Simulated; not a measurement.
# Na3SO4F, BLYP: a self-consistent calculation at fixed positions

Program: an electronic-structure code (development build), plane waves with its own PAW datasets. The cell is strained, with displaced atoms. It was generated, and needn't be a real material.

## Input

Lengths are in Å, energies in eV and positions fractional. Keys for the starting density, mixing and convergence are left out.

```yaml
crystal:
  lattice:
    - [4.790102, 0.076037, 0.067019]
    - [-0.074464, 4.756194, -0.097928]
    - [-0.085979, -0.252483, 4.898125]
  atoms:
    - { symbol: Na, position: [0.490588, 0.530995, 0.968779] }
    - { symbol: Na, position: [0.024085, 0.462385, 0.489] }
    - { symbol: Na, position: [0.439384, 0.00148, 0.51563] }
    - { symbol: S, position: [0.469135, 0.487581, 0.474691] }
    - { symbol: O, position: [0.319137, 0.28918, 0.310892] }
    - { symbol: O, position: [0.654525, 0.678227, 0.321327] }
    - { symbol: O, position: [0.317945, 0.662727, 0.691509] }
    - { symbol: O, position: [0.663666, 0.327378, 0.674847] }
    - { symbol: F, position: [0.998461, 0.000221, 0.972368] }
kpoints:
  mp_grid: { grid: [4, 4, 4], shift: [0.0, 0.5, 0.5] }
magnetization:
  spin_polarized: false
scf:
  occupations: { method: fermi_dirac, width: 0.0103 }
  lower_state_search: "off"
hamiltonian:
  pseudopotentials: { kind: paw }
  xc: blyp
basis:
  ecutwfc: 420
```

## Result

- Free energy: -8457.8864 eV per cell, -939.7652 eV per atom (its zero depends on the PAW datasets)
- Energy extrapolated to zero smearing: -8457.8864 eV per cell
- Valence electrons: 64
- k-points at the start of the run: 32
- Spin: not polarised

Electrons near each atom are the smooth valence density's integral over a sphere (radii in Å: Na 1.40, S 1.32, O 0.95, F 0.96). The spheres may overlap, only waves up to 11 Å⁻¹ are summed, and the values aren't ionic charges.

| Atom | Electrons |
|---|---|
| Na 1 | 9.89 |
| Na 2 | 9.59 |
| Na 3 | 9.62 |
| S 4 | 10.27 |
| O 5 | 6.17 |
| O 6 | 5.96 |
| O 7 | 6.07 |
| O 8 | 5.93 |
| F 9 | 6.63 |

Long-wave Fourier components of the smooth valence density, as its integral over the cell times exp(-iG·r), in electrons:

| h k l | d, Å | Re | Im |
|---|---|---|---|
| 0 0 1 | 4.893 | -14.0 | 2.37 |
| 1 0 0 | 4.791 | -14.9 | -5.78 |
| 0 1 0 | 4.745 | -13.6 | -1.25 |
| 0 1 -1 | 3.535 | 6.11 | 3.75 |
| 1 0 -1 | 3.431 | 5.08 | 4.22 |
| 1 0 1 | 3.416 | 5.29 | 2.65 |
| 1 -1 0 | 3.372 | 6.82 | 1.80 |
| 1 1 0 | 3.371 | 5.59 | -3.55 |
| 0 1 1 | 3.291 | 3.98 | 3.37 |
| 1 1 -1 | 2.849 | 22.1 | -13.0 |
| 1 -1 1 | 2.841 | 20.0 | -8.71 |
| 1 -1 -1 | 2.716 | 19.8 | 12.0 |
| 1 1 1 | 2.708 | 19.4 | 16.1 |
| 0 0 2 | 2.446 | 13.3 | 3.97 |

This state isn't known to be the ground state.
